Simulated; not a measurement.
# C2Li2, PBE: a self-consistent calculation at fixed positions

Program: an electronic-structure code (development build), plane waves with its own PAW datasets. The cell matches entry 1521871 of the Crystallography Open Database, at 1.012 times its volume per atom.

## Input

Lengths are in Å, energies in eV and positions fractional. Keys for the starting density, mixing and convergence are left out.

```yaml
crystal:
  lattice:
    - [-1.833283, 2.425235, 2.728038]
    - [3.666566, 0.0, 0.0]
    - [1.833283, 2.425235, -2.728038]
  atoms:
    - { symbol: C, position: [0.1269, 0.0, 0.1269] }
    - { symbol: C, position: [0.8731, 0.0, 0.8731] }
    - { symbol: Li, position: [0.736, 0.236, 0.264] }
    - { symbol: Li, position: [0.264, 0.764, 0.736] }
kpoints:
  mp_grid: { grid: [5, 6, 5], shift: [0.0, 0.5, 0.0] }
magnetization:
  spin_polarized: false
scf:
  occupations: { method: fermi_dirac }
  lower_state_search: "off"
hamiltonian:
  pseudopotentials: { kind: paw }
  xc: pbe
basis:
  ecutwfc: 420
```

## Result

- Free energy: -911.2216 eV per cell, -227.8054 eV per atom (its zero depends on the PAW datasets)
- Energy extrapolated to zero smearing: -911.2216 eV per cell
- Valence electrons: 14
- k-points at the start of the run: 45
- Spin: not polarised

Electrons near each atom are the smooth valence density's integral over a sphere (radii in Å: C 1.06, Li 1.40). The spheres may overlap, only waves up to 11 Å⁻¹ are summed, and the values aren't ionic charges.

| Atom | Electrons |
|---|---|
| C 1 | 4.30 |
| C 2 | 4.30 |
| Li 3 | 2.89 |
| Li 4 | 2.89 |

Long-wave Fourier components of the smooth valence density, as its integral over the cell times exp(-iG·r), in electrons:

| h k l | d, Å | Re | Im |
|---|---|---|---|
| 0 0 1 | 3.625 | 3.53 | 0.00 |
| 1 0 0 | 3.625 | 3.53 | 0.00 |
| 0 1 0 | 3.043 | 5.28 | 0.00 |
| 1 -1 -1 | 3.043 | 5.28 | 0.00 |
| 0 1 1 | 2.925 | -0.51 | 0.00 |
| 1 -1 0 | 2.925 | -0.51 | 0.00 |
| 1 0 -1 | 2.728 | 0.86 | 0.00 |
| 1 0 1 | 2.425 | 3.23 | 0.00 |
| 0 1 -1 | 1.995 | 4.62 | 0.00 |
| 1 1 0 | 1.995 | 4.62 | 0.00 |
| 1 -1 -2 | 1.995 | 4.62 | 0.00 |
| 2 -1 -1 | 1.995 | 4.62 | 0.00 |
| 0 1 2 | 1.897 | 0.25 | 0.00 |
| 1 1 1 | 1.897 | 0.25 | 0.00 |

This state isn't known to be the ground state.
